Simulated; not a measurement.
# Hg6S4Cl4, PBE: a self-consistent calculation at fixed positions

Program: an electronic-structure code (development build), plane waves with its own PAW datasets. The cell is strained, with displaced atoms. It was generated, and needn't be a real material.

## Input

Lengths are in Å, energies in eV and positions fractional. Keys for the starting density, mixing and convergence are left out.

```yaml
crystal:
  lattice:
    - [-4.571091, 4.514035, 4.543843]
    - [4.440159, -4.535414, 4.434292]
    - [4.578773, 4.543097, -4.565223]
  atoms:
    - { symbol: Hg, position: [0.27247, 0.579276, 0.306406] }
    - { symbol: Hg, position: [0.759872, 0.978359, 0.208169] }
    - { symbol: Hg, position: [0.298149, 0.247391, 0.555706] }
    - { symbol: Hg, position: [0.180048, 0.744061, 0.931584] }
    - { symbol: Hg, position: [0.543492, 0.295536, 0.262641] }
    - { symbol: Hg, position: [0.942649, 0.182693, 0.749053] }
    - { symbol: S, position: [0.538683, 0.540021, 0.534565] }
    - { symbol: S, position: [0.494803, 0.006436, 0.955304] }
    - { symbol: S, position: [0.942303, 0.492687, 0.975359] }
    - { symbol: S, position: [0.007886, 0.975891, 0.491665] }
    - { symbol: Cl, position: [0.016854, 0.01588, 0.005813] }
    - { symbol: Cl, position: [0.49536, 0.998131, 0.473204] }
    - { symbol: Cl, position: [0.483734, 0.501395, 0.995329] }
    - { symbol: Cl, position: [0.997707, 0.485152, 0.497938] }
kpoints:
  mp_grid: { grid: [3, 3, 3], shift: [0.0, 0.5, 0.5] }
magnetization:
  spin_polarized: false
scf:
  occupations: { method: fermi_dirac }
  lower_state_search: "off"
hamiltonian:
  pseudopotentials: { kind: paw }
  xc: pbe
basis:
  ecutwfc: 420
```

## Result

- Free energy: -90812.0691 eV per cell, -6486.5764 eV per atom (its zero depends on the PAW datasets)
- Energy extrapolated to zero smearing: -90812.0691 eV per cell
- Valence electrons: 172
- k-points at the start of the run: 14
- Spin: not polarised

Electrons near each atom are the smooth valence density's integral over a sphere (radii in Å: Hg 1.40, S 1.32, Cl 1.28). The spheres may overlap, only waves up to 11 Å⁻¹ are summed, and the values aren't ionic charges.

| Atom | Electrons |
|---|---|
| Hg 1 | 18.48 |
| Hg 2 | 18.53 |
| Hg 3 | 18.62 |
| Hg 4 | 18.54 |
| Hg 5 | 18.57 |
| Hg 6 | 18.54 |
| S 7 | 5.32 |
| S 8 | 5.23 |
| S 9 | 5.22 |
| S 10 | 5.41 |
| Cl 11 | 6.17 |
| Cl 12 | 6.18 |
| Cl 13 | 6.16 |
| Cl 14 | 6.16 |

Long-wave Fourier components of the smooth valence density, as its integral over the cell times exp(-iG·r), in electrons:

| h k l | d, Å | Re | Im |
|---|---|---|---|
| 1 0 -1 | 6.455 | 2.53 | -23.8 |
| 0 0 1 | 6.395 | -3.56 | -18.4 |
| 0 1 -1 | 6.390 | 1.12 | 21.7 |
| 1 -1 0 | 6.385 | -0.70 | 19.6 |
| 1 0 0 | 6.360 | 0.23 | -20.6 |
| 0 1 0 | 6.270 | 3.85 | -21.7 |
| 1 -1 1 | 4.529 | -18.1 | 0.40 |
| 1 -1 -1 | 4.508 | -21.7 | -3.36 |
| 1 1 -1 | 4.488 | -19.8 | 5.73 |
| 1 0 -2 | 3.722 | -14.6 | -31.3 |
| 1 1 -2 | 3.716 | -19.9 | -39.8 |
| 0 1 -2 | 3.715 | 16.2 | 32.0 |
| 2 -1 -1 | 3.712 | -16.6 | 31.2 |
| 2 0 -1 | 3.702 | 11.9 | -32.7 |

This state isn't known to be the ground state.
